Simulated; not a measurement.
# Ca2Si4Er4, PBE +U: a self-consistent calculation at fixed positions

Program: an electronic-structure code (development build), plane waves with its own PAW datasets. The cell is a known structure type with other elements put in, at an estimated volume. It was generated, and needn't be a real material.

## Input

Lengths are in Å, energies in eV and positions fractional. Keys for the starting density, mixing and convergence are left out.

```yaml
crystal:
  lattice:
    - [0.0, 4.33777258, 0.0]
    - [5.47609689, -2.16888629, 0.0]
    - [-0.50670801, 2.16888629, -9.13346731]
  atoms:
    - { symbol: Ca, position: [0.2715, 0.9142, 0.3712] }
    - { symbol: Ca, position: [0.7285, 0.0858, 0.6288] }
    - { symbol: Si, position: [0.3537, 0.2705, 0.5631] }
    - { symbol: Si, position: [0.6463, 0.7295, 0.4369] }
    - { symbol: Si, position: [0.4951, 0.867, 0.8768] }
    - { symbol: Si, position: [0.5049, 0.133, 0.1232] }
    - { symbol: Er, position: [0.99902, 0.67164, 0.6736] }
    - { symbol: Er, position: [0.00098, 0.32836, 0.3264] }
    - { symbol: Er, position: [0.18866, 0.26872, 0.8914] }
    - { symbol: Er, position: [0.81134, 0.73128, 0.1086] }
kpoints:
  mp_grid: { grid: [5, 4, 2], shift: [0.0, 0.0, 0.0] }
magnetization:
  spin_polarized: true
scf:
  occupations: { method: fermi_dirac }
hamiltonian:
  pseudopotentials: { kind: paw }
  xc: pbe
  hubbard:
    projectors: all-electron-ortho-atomic
    sites: [{ species: Er, l: f, u_eff: 2.89 }]
basis:
  ecutwfc: 420
```

## Result

- Free energy: -54524.7808 eV per cell, -5452.4781 eV per atom (its zero depends on the PAW datasets)
- Energy extrapolated to zero smearing: -54524.5942 eV per cell
- Valence electrons: 124
- k-points at the start of the run: 22
- Spin: collinear
- Total spin moment of the cell: about 11.9 μB

Electrons near each atom are the smooth valence density's integral over a sphere (radii in Å: Ca 1.40, Si 1.40, Er 1.40). The spheres may overlap, only waves up to 11 Å⁻¹ are summed, and the values aren't ionic charges. The spin moments are the program's own, from other spheres that don't overlap.

| Atom | Electrons | Spin moment, μB |
|---|---|---|
| Ca 1 | 9.11 | 0.01 |
| Ca 2 | 9.11 | 0.01 |
| Si 3 | 3.55 | -0.01 |
| Si 4 | 3.55 | -0.01 |
| Si 5 | 3.33 | -0.01 |
| Si 6 | 3.33 | -0.01 |
| Er 7 | 19.92 | 2.82 |
| Er 8 | 19.92 | 2.82 |
| Er 9 | 19.85 | 2.78 |
| Er 10 | 19.85 | 2.78 |

Long-wave Fourier components of the smooth valence density, as its integral over the cell times exp(-iG·r), in electrons:

| h k l | d, Å | Re | Im |
|---|---|---|---|
| 0 0 1 | 9.133 | -1.27 | 0.00 |
| 0 1 0 | 5.468 | -5.14 | 0.00 |
| 0 1 -1 | 4.810 | -0.93 | 0.00 |
| 0 1 1 | 4.581 | -2.13 | 0.00 |
| 0 0 2 | 4.567 | -10.3 | 0.00 |
| 1 -1 1 | 3.954 | 37.9 | 0.00 |
| 1 0 0 | 3.954 | 37.9 | 0.00 |
| 1 0 1 | 3.921 | 5.83 | 0.00 |
| 1 -1 0 | 3.921 | 5.83 | 0.00 |
| 0 1 -2 | 3.605 | -35.4 | 0.00 |
| 0 1 2 | 3.413 | 48.6 | 0.00 |
| 1 0 -1 | 3.394 | -14.7 | 0.00 |
| 1 -1 2 | 3.394 | -14.7 | 0.00 |
| 1 0 2 | 3.331 | 22.2 | 0.00 |

This state isn't known to be the ground state. An open f shell has many self-consistent states, and a run often ends in a higher one.
